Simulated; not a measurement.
# Pt2Tl4, PBE0: a self-consistent calculation at fixed positions

Program: an electronic-structure code (development build), plane waves with its own PAW datasets. The cell is strained, with displaced atoms. It was generated, and needn't be a real material.

## Input

Lengths are in Å, energies in eV and positions fractional. Keys for the starting density, mixing and convergence are left out.

```yaml
crystal:
  lattice:
    - [0.010692, 0.056153, 5.524633]
    - [3.315624, -3.355799, 2.734452]
    - [3.40246, 3.453327, -2.721345]
  atoms:
    - { symbol: Pt, position: [0.294679, 0.951342, 0.011302] }
    - { symbol: Pt, position: [0.754159, 0.996849, 0.949924] }
    - { symbol: Tl, position: [0.62798, 0.446255, 0.815481] }
    - { symbol: Tl, position: [0.235598, 0.173687, 0.540301] }
    - { symbol: Tl, position: [0.378792, 0.497541, 0.146278] }
    - { symbol: Tl, position: [0.915206, 0.831879, 0.588763] }
kpoints:
  mp_grid: { grid: [3, 2, 2], shift: [0, 0, 0] }
magnetization:
  spin_polarized: false
scf:
  occupations: { method: fermi_dirac }
hamiltonian:
  pseudopotentials: { kind: paw }
  xc: pbe0
basis:
  ecutwfc: 420
```

## Result

The hybrid ran on the mesh above. Its free energy and density were then corrected to a 4×4×4 mesh, by adding the change that a PBE run showed between the two meshes.

- Free energy: -70820.0375 eV per cell, -11803.3396 eV per atom (its zero depends on the PAW datasets)
- Valence electrons: 88
- k-points at the start of the run: 8
- Spin: not polarised

Electrons near each atom are the smooth valence density's integral over a sphere (radii in Å: Pt 1.40, Tl 1.40). The spheres may overlap, only waves up to 11 Å⁻¹ are summed, and the values aren't ionic charges.

| Atom | Electrons |
|---|---|
| Pt 1 | 17.23 |
| Pt 2 | 17.44 |
| Tl 3 | 11.61 |
| Tl 4 | 11.45 |
| Tl 5 | 11.49 |
| Tl 6 | 11.64 |

Long-wave Fourier components of the smooth valence density, as its integral over the cell times exp(-iG·r), in electrons:

| h k l | d, Å | Re | Im |
|---|---|---|---|
| 0 0 1 | 4.870 | 20.7 | 12.4 |
| 0 1 0 | 4.732 | 18.8 | 1.13 |
| 1 0 0 | 4.346 | -7.87 | -3.72 |
| 1 1 0 | 4.273 | 7.31 | 6.55 |
| 1 1 -1 | 4.261 | 15.4 | -1.70 |
| 1 0 -1 | 4.259 | -1.08 | -0.61 |
| 0 1 -1 | 3.431 | 8.10 | -1.69 |
| 0 1 1 | 3.358 | 9.21 | 8.99 |
| 2 1 -1 | 2.762 | 0.85 | -1.23 |
| 1 0 1 | 2.721 | -23.3 | 5.19 |
| 1 1 1 | 2.684 | 10.0 | -0.72 |
| 1 1 -2 | 2.675 | -11.7 | -3.61 |
| 1 -1 0 | 2.668 | 12.8 | -5.04 |
| 1 0 -2 | 2.657 | 18.6 | -3.94 |

This state isn't known to be the ground state.
